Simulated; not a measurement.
# Ni2Cl4, HSE06: a self-consistent calculation at fixed positions

Program: an electronic-structure code (development build), plane waves with its own PAW datasets. The cell is a known structure type with other elements put in, at an estimated volume. It was generated, and needn't be a real material.

## Input

Lengths are in Å, energies in eV and positions fractional. Keys for the starting density, mixing and convergence are left out.

```yaml
crystal:
  lattice:
    - [6.497831, 0.0, 0.0]
    - [0.0, 5.846184, 0.0]
    - [0.0, 0.0, 3.415263]
  atoms:
    - { symbol: Ni, position: [0.0, 0.0, 0.0], spin: 2.0 }
    - { symbol: Ni, position: [0.5, 0.5, 0.5], spin: -2.0 }
    - { symbol: Cl, position: [0.359, 0.27, 0.0], spin: 0.0 }
    - { symbol: Cl, position: [0.641, 0.73, 0.0], spin: 0.0 }
    - { symbol: Cl, position: [0.859, 0.23, 0.5], spin: 0.0 }
    - { symbol: Cl, position: [0.141, 0.77, 0.5], spin: 0.0 }
kpoints:
  mp_grid: { grid: [3, 3, 5], shift: [0, 0, 0] }
magnetization:
  spin_polarized: true
scf:
  occupations: { method: fermi_dirac }
hamiltonian:
  pseudopotentials: { kind: paw }
  xc: hse06
basis:
  ecutwfc: 420
```

## Result

- Free energy: -16002.4217 eV per cell, -2667.0703 eV per atom (its zero depends on the PAW datasets)
- Energy extrapolated to zero smearing: -16002.4217 eV per cell
- Valence electrons: 64
- k-points at the start of the run: 15
- Spin: collinear
- Total spin moment of the cell: about 0.0 μB

Electrons near each atom are the smooth valence density's integral over a sphere (radii in Å: Ni 1.38, Cl 1.28). The spheres may overlap, only waves up to 11 Å⁻¹ are summed, and the values aren't ionic charges. The spin moments are the program's own, from other spheres that don't overlap.

| Atom | Electrons | Spin moment, μB |
|---|---|---|
| Ni 1 | 17.08 | 1.70 |
| Ni 2 | 17.08 | -1.70 |
| Cl 3 | 6.26 | -0.06 |
| Cl 4 | 6.26 | -0.06 |
| Cl 5 | 6.26 | 0.06 |
| Cl 6 | 6.26 | 0.06 |

Long-wave Fourier components of the smooth valence density, as the integral over the cell of the density times exp(-iG·r), in electrons:

| h k l | d, Å | Re | Im |
|---|---|---|---|
| 1 1 0 | 4.346 | 32.1 | 0.00 |
| 1 -1 0 | 4.346 | 32.1 | 0.00 |
| 2 0 0 | 3.249 | 24.8 | 0.00 |
| 1 0 1 | 3.023 | 17.8 | 0.00 |
| 1 0 -1 | 3.023 | 17.8 | 0.00 |
| 0 1 1 | 2.949 | 24.8 | 0.00 |
| 0 1 -1 | 2.949 | 24.8 | 0.00 |
| 0 2 0 | 2.923 | 13.5 | 0.00 |
| 2 1 0 | 2.840 | 12.6 | 0.00 |
| 2 -1 0 | 2.840 | -12.6 | 0.00 |
| 1 1 1 | 2.685 | -8.98 | 0.00 |
| 1 1 -1 | 2.685 | -8.98 | 0.00 |
| 1 -1 1 | 2.685 | 8.98 | 0.00 |
| 1 -1 -1 | 2.685 | 8.98 | 0.00 |

This state isn't known to be the ground state.
